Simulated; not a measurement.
# Sb2Fe2C4O4, r2SCAN: a self-consistent calculation at fixed positions

Program: an electronic-structure code (development build), plane waves with its own PAW datasets. The cell is a known structure type with other elements put in, then strained and with its atoms displaced. It was generated, and needn't be a real material.

## Input

Lengths are in Å, energies in eV and positions fractional. Keys for the starting density, mixing and convergence are left out.

```yaml
crystal:
  lattice:
    - [0.067439, 4.970549, -0.10191]
    - [5.828045, -2.404295, 0.163965]
    - [1.198676, 0.127645, -5.253733]
  atoms:
    - { symbol: Sb, position: [0.18472, 0.981982, 0.773357] }
    - { symbol: Sb, position: [0.823024, 0.001431, 0.258215] }
    - { symbol: Fe, position: [0.512645, 0.516287, 0.004603] }
    - { symbol: Fe, position: [0.008676, 0.51708, 0.517759] }
    - { symbol: C, position: [0.776084, 0.422998, 0.834297] }
    - { symbol: C, position: [0.37488, 0.611902, 0.661057] }
    - { symbol: C, position: [0.246291, 0.622543, 0.190412] }
    - { symbol: C, position: [0.647561, 0.395842, 0.328538] }
    - { symbol: O, position: [0.161266, 0.213891, 0.040563] }
    - { symbol: O, position: [0.992711, 0.798353, 0.457245] }
    - { symbol: O, position: [0.814677, 0.810311, 0.969859] }
    - { symbol: O, position: [0.033479, 0.225272, 0.510841] }
kpoints:
  mp_grid: { grid: [4, 3, 4], shift: [0.0, 0.5, 0.5] }
magnetization:
  spin_polarized: false
scf:
  occupations: { method: fermi_dirac }
  lower_state_search: "off"
hamiltonian:
  pseudopotentials: { kind: paw }
  xc: r2scan
basis:
  ecutwfc: 500
```

## Result

- Free energy: -25231.8463 eV per cell, -2102.6539 eV per atom (its zero depends on the PAW datasets)
- Energy extrapolated to zero smearing: -25231.7546 eV per cell
- Valence electrons: 102
- k-points at the start of the run: 24
- Spin: not polarised

Electrons near each atom are the smooth valence density's integral over a sphere (radii in Å: Sb 1.40, Fe 1.40, C 1.06, O 0.95). The spheres may overlap, only waves up to 11 Å⁻¹ are summed, and the values aren't ionic charges.

| Atom | Electrons |
|---|---|
| Sb 1 | 13.13 |
| Sb 2 | 13.44 |
| Fe 3 | 16.70 |
| Fe 4 | 17.28 |
| C 5 | 3.44 |
| C 6 | 3.30 |
| C 7 | 3.34 |
| C 8 | 3.24 |
| O 9 | 5.76 |
| O 10 | 5.81 |
| O 11 | 5.84 |
| O 12 | 5.67 |

Long-wave Fourier components of the smooth valence density, as its integral over the cell times exp(-iG·r), in electrons:

| h k l | d, Å | Re | Im |
|---|---|---|---|
| 0 1 0 | 5.739 | -8.61 | 4.72 |
| 0 0 1 | 5.272 | 0.67 | -0.71 |
| 1 0 0 | 4.588 | 21.4 | -0.17 |
| 1 -1 0 | 4.528 | 18.3 | 0.27 |
| 0 1 1 | 4.347 | -0.24 | -1.51 |
| 1 0 1 | 3.687 | -12.6 | 1.58 |
| 0 1 -1 | 3.541 | 3.53 | 1.82 |
| 1 -1 -1 | 3.508 | 13.0 | 3.02 |
| 1 -1 1 | 3.366 | 44.1 | -3.25 |
| 1 0 -1 | 3.272 | -40.4 | 1.18 |
| 1 1 0 | 3.057 | 9.48 | -1.11 |
| 1 -2 0 | 3.005 | 5.76 | 0.43 |
| 1 1 1 | 2.891 | 31.6 | -7.29 |
| 0 2 0 | 2.870 | 25.9 | -1.09 |

This state isn't known to be the ground state.
